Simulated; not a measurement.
# Ta4Sb8, PBEsol: a self-consistent calculation at fixed positions

Program: an electronic-structure code (development build), plane waves with its own PAW datasets. The cell is a known structure type with other elements put in, at an estimated volume. It was generated, and needn't be a real material.

## Input

Lengths are in Å, energies in eV and positions fractional. Keys for the starting density, mixing and convergence are left out.

```yaml
crystal:
  lattice:
    - [0.0, 5.67964, 0.0]
    - [0.0, -2.83982, 9.676481]
    - [4.945465, 2.83982, 0.0]
  atoms:
    - { symbol: Ta, position: [0.126, 0.252, 0.0] }
    - { symbol: Ta, position: [0.874, 0.748, 0.0] }
    - { symbol: Ta, position: [0.124, 0.248, 0.5] }
    - { symbol: Ta, position: [0.376, 0.752, 0.5] }
    - { symbol: Sb, position: [0.833, 0.0, 0.334] }
    - { symbol: Sb, position: [0.167, 0.0, 0.666] }
    - { symbol: Sb, position: [0.417, 0.5, 0.166] }
    - { symbol: Sb, position: [0.083, 0.5, 0.834] }
    - { symbol: Sb, position: [0.417, 0.834, 0.0] }
    - { symbol: Sb, position: [0.583, 0.166, 0.0] }
    - { symbol: Sb, position: [0.833, 0.666, 0.5] }
    - { symbol: Sb, position: [0.667, 0.334, 0.5] }
kpoints:
  mp_grid: { grid: [4, 2, 4], shift: [0.0, 0.0, 0.5] }
magnetization:
  spin_polarized: false
scf:
  occupations: { method: fermi_dirac }
  lower_state_search: "off"
hamiltonian:
  pseudopotentials: { kind: paw }
  xc: pbesol
basis:
  ecutwfc: 420
```

## Result

- Free energy: -90491.1804 eV per cell, -7540.9317 eV per atom (its zero depends on the PAW datasets)
- Energy extrapolated to zero smearing: -90491.0785 eV per cell
- Valence electrons: 172
- k-points at the start of the run: 12
- Spin: not polarised

Electrons near each atom are the smooth valence density's integral over a sphere (radii in Å: Ta 1.40, Sb 1.40). The spheres may overlap, only waves up to 11 Å⁻¹ are summed, and the values aren't ionic charges.

| Atom | Electrons |
|---|---|
| Ta 1 | 11.25 |
| Ta 2 | 11.25 |
| Ta 3 | 11.25 |
| Ta 4 | 11.25 |
| Sb 5 | 13.17 |
| Sb 6 | 13.16 |
| Sb 7 | 13.17 |
| Sb 8 | 13.16 |
| Sb 9 | 13.13 |
| Sb 10 | 13.13 |
| Sb 11 | 13.13 |
| Sb 12 | 13.13 |

Long-wave Fourier components of the smooth valence density, as its integral over the cell times exp(-iG·r), in electrons:

| h k l | d, Å | Re | Im |
|---|---|---|---|
| 0 2 0 | 4.838 | -14.9 | 0.00 |
| 1 0 0 | 4.773 | 4.89 | -4.89 |
| 1 0 1 | 4.773 | 4.89 | 4.89 |
| 1 -1 0 | 4.773 | 4.89 | 4.89 |
| 1 -1 1 | 4.773 | 4.89 | -4.89 |
| 0 1 1 | 4.404 | -0.39 | 0.00 |
| 0 1 -1 | 4.404 | -0.39 | 0.00 |
| 1 1 0 | 3.915 | -1.76 | -1.76 |
| 1 1 1 | 3.915 | -1.76 | 1.76 |
| 1 -2 0 | 3.915 | -1.77 | 1.77 |
| 1 -2 1 | 3.915 | -1.77 | -1.77 |
| 1 2 0 | 3.043 | 15.2 | -15.2 |
| 1 2 1 | 3.043 | 15.2 | 15.2 |
| 1 -3 0 | 3.043 | 15.2 | 15.2 |

This state isn't known to be the ground state.
